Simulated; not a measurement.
# AgB, r2SCAN: a self-consistent calculation at fixed positions

Program: an electronic-structure code (development build), plane waves with its own PAW datasets. The system is an isolated atom, molecule or cluster in a periodic box.

## Input

Lengths are in Å, energies in eV and positions fractional. Keys for the starting density, mixing and convergence are left out.

```yaml
crystal:
  lattice:
    - [10.619875, 0.0, 0.0]
    - [0.0, 12.197561, 0.0]
    - [0.0, 0.0, 14.293377]
  atoms:
    - { symbol: Ag, position: [0.084289, 0.70492, 0.058628] }
    - { symbol: B, position: [0.001606, 0.747858, 0.233062] }
kpoints:
  mp_grid: { grid: [1, 1, 1], shift: [0.0, 0.0, 0.0] }
magnetization:
  spin_polarized: false
scf:
  occupations: { method: fermi_dirac }
  lower_state_search: "off"
hamiltonian:
  pseudopotentials: { kind: paw }
  xc: r2scan
basis:
  ecutwfc: 500
```

## Result

- Free energy: -7752.6745 eV per cell, -3876.3373 eV per atom (its zero depends on the PAW datasets)
- Energy extrapolated to zero smearing: -7752.6716 eV per cell
- Valence electrons: 22
- k-points at the start of the run: 1
- Spin: not polarised

Electrons near each atom are the smooth valence density's integral over a sphere (radii in Å: Ag 1.40, B 1.15). The spheres may overlap, only waves up to 11 Å⁻¹ are summed, and the values aren't ionic charges.

| Atom | Electrons |
|---|---|
| Ag 1 | 17.86 |
| B 2 | 1.85 |

Long-wave Fourier components of the smooth valence density, as its integral over the cell times exp(-iG·r), in electrons:

| h k l | d, Å | Re | Im |
|---|---|---|---|
| 0 0 1 | 14.293 | 17.7 | -9.56 |
| 0 1 0 | 12.198 | -5.18 | 20.6 |
| 1 0 0 | 10.620 | 18.6 | -9.25 |
| 0 1 1 | 9.278 | 4.23 | 18.4 |
| 0 1 -1 | 9.278 | -13.7 | 14.6 |
| 1 0 1 | 8.524 | 11.4 | -16.7 |
| 1 0 -1 | 8.524 | 18.0 | -0.26 |
| 1 1 0 | 8.009 | 4.32 | 19.9 |
| 1 -1 0 | 8.009 | -13.0 | -14.9 |
| 0 0 2 | 7.147 | 10.6 | -12.4 |
| 1 1 1 | 6.987 | 12.6 | 14.5 |
| 1 1 -1 | 6.987 | -4.64 | 17.6 |
| 1 -1 1 | 6.987 | -18.7 | -6.82 |
| 1 -1 -1 | 6.987 | -5.06 | -16.1 |

This state isn't known to be the ground state.
